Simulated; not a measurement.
# Se8Hg2Al2Ag4, a composed functional: a self-consistent calculation at fixed positions

Program: an electronic-structure code (development build), plane waves with its own PAW datasets. The cell is a known structure type with other elements put in, at an estimated volume. It was generated, and needn't be a real material.

## Input

Lengths are in Å, energies in eV and positions fractional. Keys for the starting density, mixing and convergence are left out.

```yaml
crystal:
  lattice:
    - [8.357868, 0.0, 0.0]
    - [0.0, 7.250532, 0.0]
    - [0.0, 0.0, 6.904897]
  atoms:
    - { symbol: Se, position: [0.0, 0.637, 0.148] }
    - { symbol: Se, position: [0.5, 0.363, 0.648] }
    - { symbol: Hg, position: [0.0, 0.6398, 0.53] }
    - { symbol: Hg, position: [0.5, 0.3602, 0.03] }
    - { symbol: Se, position: [0.256, 0.178, 0.13] }
    - { symbol: Se, position: [0.244, 0.822, 0.63] }
    - { symbol: Se, position: [0.744, 0.178, 0.13] }
    - { symbol: Se, position: [0.756, 0.822, 0.63] }
    - { symbol: Al, position: [0.0, 0.339, 0.03] }
    - { symbol: Al, position: [0.5, 0.661, 0.53] }
    - { symbol: Ag, position: [0.2505, 0.1579, 0.502] }
    - { symbol: Ag, position: [0.2495, 0.8421, 0.002] }
    - { symbol: Ag, position: [0.7495, 0.1579, 0.502] }
    - { symbol: Ag, position: [0.7505, 0.8421, 0.002] }
    - { symbol: Se, position: [0.0, 0.32, 0.663] }
    - { symbol: Se, position: [0.5, 0.68, 0.163] }
kpoints:
  mp_grid: { grid: [2, 3, 3], shift: [0.0, 0.5, 0.0] }
magnetization:
  spin_polarized: false
scf:
  occupations: { method: gaussian, width: 0.0211 }
  lower_state_search: "off"
hamiltonian:
  pseudopotentials: { kind: paw }
  xc: { exchange: r2scan, correlation: pbesol }
basis:
  ecutwfc: 500
```

## Result

- Free energy: -103097.2468 eV per cell, -6443.5779 eV per atom (its zero depends on the PAW datasets)
- Energy extrapolated to zero smearing: -103097.2448 eV per cell
- Valence electrons: 250
- k-points at the start of the run: 8
- Spin: not polarised

Electrons near each atom are the smooth valence density's integral over a sphere (radii in Å: Se 1.40, Hg 1.40, Al 1.40, Ag 1.40). The spheres may overlap, only waves up to 11 Å⁻¹ are summed, and the values aren't ionic charges.

| Atom | Electrons |
|---|---|
| Se 1 | 15.14 |
| Se 2 | 15.14 |
| Hg 3 | 18.73 |
| Hg 4 | 18.73 |
| Se 5 | 15.18 |
| Se 6 | 15.18 |
| Se 7 | 15.18 |
| Se 8 | 15.18 |
| Al 9 | 2.06 |
| Al 10 | 2.06 |
| Ag 11 | 18.05 |
| Ag 12 | 18.05 |
| Ag 13 | 18.05 |
| Ag 14 | 18.05 |
| Se 15 | 15.15 |
| Se 16 | 15.15 |

Long-wave Fourier components of the smooth valence density, as its integral over the cell times exp(-iG·r), in electrons:

| h k l | d, Å | Re | Im |
|---|---|---|---|
| 0 1 0 | 7.250 | 6.77 | 0.00 |
| 1 1 0 | 5.477 | 0.00 | 21.4 |
| 1 -1 0 | 5.477 | 0.00 | -21.4 |
| 1 0 1 | 5.323 | -29.0 | 8.73 |
| 1 0 -1 | 5.323 | -29.0 | -8.73 |
| 0 1 1 | 5.000 | -2.62 | 18.2 |
| 0 1 -1 | 5.000 | 2.62 | 18.2 |
| 1 1 1 | 4.291 | 13.4 | 1.29 |
| 1 1 -1 | 4.291 | 13.4 | -1.29 |
| 1 -1 1 | 4.291 | 13.4 | 1.29 |
| 1 -1 -1 | 4.291 | 13.4 | -1.29 |
| 2 0 0 | 4.179 | -27.8 | 0.00 |
| 0 2 0 | 3.625 | -77.9 | 0.00 |
| 2 1 0 | 3.621 | -97.5 | 0.00 |

This state isn't known to be the ground state.
